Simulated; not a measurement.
# F2Hg2Se2Cu2, PBE +U: a self-consistent calculation at fixed positions

Program: an electronic-structure code (development build), plane waves with its own PAW datasets. The cell is a known structure type with other elements put in, then strained and with its atoms displaced. It was generated, and needn't be a real material.

## Input

Lengths are in Å, energies in eV and positions fractional. Keys for the starting density, mixing and convergence are left out.

```yaml
crystal:
  lattice:
    - [4.053361, -0.010286, 0.045788]
    - [-0.010286, 4.058739, 0.056678]
    - [0.099644, 0.123343, 8.956234]
  atoms:
    - { symbol: F, position: [0.226706, 0.756669, 0.503391] }
    - { symbol: F, position: [0.758823, 0.278252, 0.489305] }
    - { symbol: Hg, position: [0.242954, 0.24753, 0.153846] }
    - { symbol: Hg, position: [0.742194, 0.727488, 0.836385] }
    - { symbol: Se, position: [0.233311, 0.256152, 0.679069] }
    - { symbol: Se, position: [0.766327, 0.755208, 0.328252] }
    - { symbol: Cu, position: [0.236146, 0.757223, 0.982289] }
    - { symbol: Cu, position: [0.76702, 0.262464, 0.013949] }
kpoints:
  mp_grid: { grid: [5, 5, 2], shift: [0.5, 0.0, 0.5] }
magnetization:
  spin_polarized: false
scf:
  occupations: { method: fermi_dirac }
hamiltonian:
  pseudopotentials: { kind: paw }
  xc: pbe
  hubbard:
    projectors: all-electron-ortho-atomic
    sites: [{ species: Cu, l: d, u_eff: 2.31 }]
basis:
  ecutwfc: 420
```

## Result

- Free energy: -53424.8438 eV per cell, -6678.1055 eV per atom (its zero depends on the PAW datasets)
- Energy extrapolated to zero smearing: -53424.7437 eV per cell
- Valence electrons: 124
- k-points at the start of the run: 25
- Spin: not polarised

Electrons near each atom are the smooth valence density's integral over a sphere (radii in Å: F 0.96, Hg 1.40, Se 1.40, Cu 1.40). The spheres may overlap, only waves up to 11 Å⁻¹ are summed, and the values aren't ionic charges.

| Atom | Electrons |
|---|---|
| F 1 | 6.54 |
| F 2 | 6.54 |
| Hg 3 | 18.71 |
| Hg 4 | 18.68 |
| Se 5 | 14.46 |
| Se 6 | 14.43 |
| Cu 7 | 18.66 |
| Cu 8 | 18.71 |

Eigenvalues of the Hubbard occupation matrices (for one spin):

- Cu 7 3d: 0.98 0.98 0.99 0.99 0.99
- Cu 8 3d: 0.98 0.98 0.99 0.99 0.99

Long-wave Fourier components of the smooth valence density, as its integral over the cell times exp(-iG·r), in electrons:

| h k l | d, Å | Re | Im |
|---|---|---|---|
| 0 0 1 | 8.952 | 29.5 | 1.07 |
| 0 0 2 | 4.476 | 16.7 | 1.24 |
| 0 1 0 | 4.058 | -3.35 | -0.05 |
| 1 0 0 | 4.053 | 6.90 | -0.01 |
| 0 1 1 | 3.735 | -6.85 | -3.85 |
| 1 0 1 | 3.724 | 1.65 | -2.34 |
| 1 0 -1 | 3.661 | -0.21 | -0.16 |
| 0 1 -1 | 3.658 | 5.40 | 1.03 |
| 0 1 2 | 3.049 | -45.5 | -1.45 |
| 1 0 2 | 3.038 | -32.8 | -1.53 |
| 0 0 3 | 2.984 | 13.6 | -3.48 |
| 1 0 -2 | 2.971 | 37.3 | 0.54 |
| 0 1 -2 | 2.965 | 43.9 | 0.36 |
| 1 -1 0 | 2.875 | 5.68 | -3.13 |

This state isn't known to be the ground state.
